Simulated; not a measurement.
# Mo4PbIn2, r2SCAN0: a self-consistent calculation at fixed positions

Program: an electronic-structure code (development build), plane waves with its own PAW datasets. The cell is a known structure type with other elements put in, at an estimated volume. It was generated, and needn't be a real material.

## Input

Lengths are in Å, energies in eV and positions fractional. Keys for the starting density, mixing and convergence are left out.

```yaml
crystal:
  lattice:
    - [0.0, 5.277712, 0.0]
    - [5.277712, 0.0, 0.0]
    - [2.638856, 2.638856, -5.402238]
  atoms:
    - { symbol: Mo, position: [0.367, 0.407, 0.726] }
    - { symbol: Mo, position: [0.593, 0.093, 0.274] }
    - { symbol: Mo, position: [0.907, 0.867, 0.726] }
    - { symbol: Mo, position: [0.133, 0.633, 0.274] }
    - { symbol: Pb, position: [0.0, 0.0, 0.0] }
    - { symbol: In, position: [0.75, 0.25, 0.5] }
    - { symbol: In, position: [0.5, 0.5, 0.0] }
kpoints:
  mp_grid: { grid: [2, 2, 2], shift: [0, 0, 0] }
magnetization:
  spin_polarized: false
scf:
  occupations: { method: fermi_dirac }
hamiltonian:
  pseudopotentials: { kind: paw }
  xc: r2scan0
basis:
  ecutwfc: 500
```

## Result

The hybrid ran on the mesh above. Its free energy and density were then corrected to a 4×4×4 mesh, by adding the change that an r2SCAN run showed between the two meshes.

- Free energy: -42983.1998 eV per cell, -6140.4571 eV per atom (its zero depends on the PAW datasets)
- Valence electrons: 96
- k-points at the start of the run: 4
- Spin: not polarised

Electrons near each atom are the smooth valence density's integral over a sphere (radii in Å: Mo 1.40, Pb 1.40, In 1.40). The spheres may overlap, only waves up to 11 Å⁻¹ are summed, and the values aren't ionic charges.

| Atom | Electrons |
|---|---|
| Mo 1 | 12.78 |
| Mo 2 | 12.78 |
| Mo 3 | 12.78 |
| Mo 4 | 12.78 |
| Pb 5 | 12.99 |
| In 6 | 12.45 |
| In 7 | 12.39 |

Long-wave Fourier components of the smooth valence density, as its integral over the cell times exp(-iG·r), in electrons:

| h k l | d, Å | Re | Im |
|---|---|---|---|
| 0 0 1 | 5.402 | 4.33 | 0.00 |
| 0 1 0 | 4.742 | 0.40 | -6.09 |
| 0 1 1 | 4.742 | 0.40 | 6.09 |
| 1 0 0 | 4.742 | 0.40 | 6.09 |
| 1 0 1 | 4.742 | 0.40 | -6.09 |
| 1 1 1 | 3.732 | 8.56 | 0.00 |
| 1 -1 0 | 3.732 | 8.56 | 0.00 |
| 1 1 0 | 3.071 | 23.1 | 30.5 |
| 1 1 2 | 3.071 | 23.1 | -30.5 |
| 1 -1 1 | 3.071 | 23.1 | 30.5 |
| 1 -1 -1 | 3.071 | 23.1 | -30.5 |
| 0 1 2 | 2.975 | -0.10 | -9.48 |
| 0 1 -1 | 2.975 | -0.10 | 9.48 |
| 1 0 2 | 2.975 | -0.10 | 9.48 |

This state isn't known to be the ground state.
